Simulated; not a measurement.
# Os2Pt2, r2SCAN: a self-consistent calculation at fixed positions

Program: an electronic-structure code (development build), plane waves with its own PAW datasets. The cell is a known structure type with other elements put in, then strained and with its atoms displaced. It was generated, and needn't be a real material.

## Input

Lengths are in Å, energies in eV and positions fractional. Keys for the starting density, mixing and convergence are left out.

```yaml
crystal:
  lattice:
    - [4.157517, 0.024309, -0.008738]
    - [0.024309, 4.179028, 0.014077]
    - [-0.007131, 0.011488, 3.429754]
  atoms:
    - { symbol: Os, position: [0.015391, 0.50632, 0.50902] }
    - { symbol: Os, position: [0.540903, 0.012038, 0.463736] }
    - { symbol: Pt, position: [0.989371, 0.009437, 0.990849] }
    - { symbol: Pt, position: [0.51855, 0.477882, 0.004538] }
kpoints:
  mp_grid: { grid: [4, 4, 5], shift: [0.0, 0.5, 0.0] }
magnetization:
  spin_polarized: false
scf:
  occupations: { method: fermi_dirac, width: 0.0101 }
  lower_state_search: "off"
hamiltonian:
  pseudopotentials: { kind: paw }
  xc: r2scan
basis:
  ecutwfc: 500
```

## Result

- Free energy: -47866.3128 eV per cell, -11966.5782 eV per atom (its zero depends on the PAW datasets)
- Energy extrapolated to zero smearing: -47866.3116 eV per cell
- Valence electrons: 68
- k-points at the start of the run: 40
- Spin: not polarised

Electrons near each atom are the smooth valence density's integral over a sphere (radii in Å: Os 1.40, Pt 1.40). The spheres may overlap, only waves up to 11 Å⁻¹ are summed, and the values aren't ionic charges.

| Atom | Electrons |
|---|---|
| Os 1 | 14.89 |
| Os 2 | 14.98 |
| Pt 3 | 17.35 |
| Pt 4 | 17.32 |

Long-wave Fourier components of the smooth valence density, as its integral over the cell times exp(-iG·r), in electrons:

| h k l | d, Å | Re | Im |
|---|---|---|---|
| 0 1 0 | 4.179 | 0.07 | -3.13 |
| 1 0 0 | 4.157 | 0.40 | 4.35 |
| 0 0 1 | 3.430 | 3.98 | -1.39 |
| 1 1 0 | 2.965 | 4.15 | 4.50 |
| 1 -1 0 | 2.930 | 3.28 | 0.76 |
| 0 1 1 | 2.660 | 0.11 | -3.04 |
| 1 0 -1 | 2.651 | -0.87 | -2.46 |
| 0 1 -1 | 2.642 | 0.42 | -0.21 |
| 1 0 1 | 2.640 | 0.12 | 3.52 |
| 1 1 1 | 2.245 | 27.5 | -1.37 |
| 1 1 -1 | 2.241 | 26.7 | -3.76 |
| 1 -1 -1 | 2.236 | 26.9 | -3.65 |
| 1 -1 1 | 2.219 | 26.8 | -1.14 |
| 0 2 0 | 2.089 | 24.3 | -0.20 |

This state isn't known to be the ground state.
